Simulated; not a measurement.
# Ru5WCaB4, RPBE: a self-consistent calculation at fixed positions

Program: an electronic-structure code (development build), plane waves with its own PAW datasets. The cell is a crystal's, with a point defect. It was generated, and needn't be a real material.

## Input

Lengths are in Å, energies in eV and positions fractional. Keys for the starting density, mixing and convergence are left out.

```yaml
crystal:
  lattice:
    - [-5.278261, 0.063401, 0.042023]
    - [2.595017, -0.001703, 5.616352]
    - [2.581844, 4.770365, 0.004808]
  atoms:
    - { symbol: Ru, position: [0.246524, 0.493174, 0.52128] }
    - { symbol: Ru, position: [0.720532, 0.467368, 0.503848] }
    - { symbol: Ru, position: [0.985169, 0.990937, 0.470027] }
    - { symbol: Ru, position: [0.540581, 0.995359, 0.475764] }
    - { symbol: Ru, position: [0.475187, 0.995014, 0.002094] }
    - { symbol: W, position: [0.181363, 0.272295, 0.047749] }
    - { symbol: Ca, position: [0.902247, 0.749424, 0.007569] }
    - { symbol: B, position: [0.466722, 0.232581, 0.65789] }
    - { symbol: B, position: [0.777805, 0.29535, 0.294899] }
    - { symbol: B, position: [0.510209, 0.720031, 0.318786] }
    - { symbol: B, position: [0.246726, 0.728496, 0.697782] }
kpoints:
  mp_grid: { grid: [4, 3, 4], shift: [0.5, 0.5, 0.0] }
magnetization:
  spin_polarized: false
scf:
  occupations: { method: gaussian, width: 0.0341 }
  lower_state_search: "off"
hamiltonian:
  pseudopotentials: { kind: paw }
  xc: rpbe
basis:
  ecutwfc: 420
```

## Result

- Free energy: -42274.1245 eV per cell, -3843.1022 eV per atom (its zero depends on the PAW datasets)
- Energy extrapolated to zero smearing: -42274.1226 eV per cell
- Valence electrons: 116
- k-points at the start of the run: 24
- Spin: not polarised

Electrons near each atom are the smooth valence density's integral over a sphere (radii in Å: Ru 1.40, W 1.40, Ca 1.40, B 1.15). The spheres may overlap, only waves up to 11 Å⁻¹ are summed, and the values aren't ionic charges.

| Atom | Electrons |
|---|---|
| Ru 1 | 15.86 |
| Ru 2 | 15.98 |
| Ru 3 | 15.49 |
| Ru 4 | 15.89 |
| Ru 5 | 15.67 |
| W 6 | 11.99 |
| Ca 7 | 8.67 |
| B 8 | 3.40 |
| B 9 | 3.36 |
| B 10 | 3.36 |
| B 11 | 3.17 |

Long-wave Fourier components of the smooth valence density, as its integral over the cell times exp(-iG·r), in electrons:

| h k l | d, Å | Re | Im |
|---|---|---|---|
| 0 1 0 | 5.637 | 11.2 | -4.80 |
| 0 0 1 | 4.801 | -24.2 | -6.26 |
| 1 0 0 | 4.345 | -7.52 | -3.09 |
| 1 -1 0 | 4.287 | -2.59 | 1.72 |
| 1 0 -1 | 4.255 | -2.65 | -8.15 |
| 1 -1 -1 | 4.229 | -3.22 | -2.60 |
| 0 1 1 | 3.674 | 8.30 | -4.09 |
| 0 1 -1 | 3.636 | 12.6 | 5.24 |
| 1 1 0 | 2.955 | -13.8 | 4.56 |
| 1 1 -1 | 2.917 | -18.6 | -4.89 |
| 1 -2 0 | 2.901 | -12.9 | 3.24 |
| 1 -2 -1 | 2.893 | -21.5 | -2.45 |
| 0 2 0 | 2.818 | 28.1 | 8.00 |
| 1 0 1 | 2.697 | 2.62 | -8.01 |

This state isn't known to be the ground state.
